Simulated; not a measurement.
# BrCl3, BLYP: a self-consistent calculation at fixed positions

Program: an electronic-structure code (development build), plane waves with its own PAW datasets. The system is an isolated atom, molecule or cluster in a periodic box.

## Input

Lengths are in Å, energies in eV and positions fractional. Keys for the starting density, mixing and convergence are left out.

```yaml
crystal:
  lattice:
    - [12.393595, 0.0, 0.0]
    - [0.0, 12.393595, 0.0]
    - [0.0, 0.0, 12.393595]
  atoms:
    - { symbol: Br, position: [0.5, 0.5, 0.5] }
    - { symbol: Cl, position: [0.683835794, 0.5, 0.5] }
    - { symbol: Cl, position: [0.408082103, 0.659206468, 0.5] }
    - { symbol: Cl, position: [0.408082103, 0.340793532, 0.5] }
kpoints:
  mp_grid: { grid: [1, 1, 1], shift: [0.0, 0.0, 0.0] }
magnetization:
  spin_polarized: false
scf:
  occupations: { method: fermi_dirac }
  lower_state_search: "off"
hamiltonian:
  pseudopotentials: { kind: paw }
  xc: blyp
basis:
  ecutwfc: 420
```

## Result

- Free energy: -6048.0067 eV per cell, -1512.0017 eV per atom (its zero depends on the PAW datasets)
- Energy extrapolated to zero smearing: -6048.0066 eV per cell
- Valence electrons: 28
- k-points at the start of the run: 1
- Spin: not polarised

Electrons near each atom are the smooth valence density's integral over a sphere (radii in Å: Br 1.40, Cl 1.28). The spheres may overlap, only waves up to 11 Å⁻¹ are summed, and the values aren't ionic charges.

| Atom | Electrons |
|---|---|
| Br 1 | 6.03 |
| Cl 2 | 6.10 |
| Cl 3 | 6.10 |
| Cl 4 | 6.10 |

Long-wave Fourier components of the smooth valence density, as its integral over the cell times exp(-iG·r), in electrons:

| h k l | d, Å | Re | Im |
|---|---|---|---|
| 0 0 1 | 12.394 | -26.7 | 0.00 |
| 0 1 0 | 12.394 | -20.5 | 0.00 |
| 1 0 0 | 12.394 | -20.5 | -1.19 |
| 0 1 1 | 8.764 | 19.5 | 0.00 |
| 0 1 -1 | 8.764 | 19.5 | 0.00 |
| 1 0 1 | 8.764 | 19.5 | 1.13 |
| 1 0 -1 | 8.764 | 19.5 | 1.13 |
| 1 1 0 | 8.764 | 14.5 | -2.09 |
| 1 -1 0 | 8.764 | 14.5 | -2.09 |
| 1 1 1 | 7.155 | -13.8 | 1.99 |
| 1 1 -1 | 7.155 | -13.8 | 1.99 |
| 1 -1 1 | 7.155 | -13.8 | 1.99 |
| 1 -1 -1 | 7.155 | -13.8 | 1.99 |
| 0 0 2 | 6.197 | 23.1 | 0.00 |

This state isn't known to be the ground state.
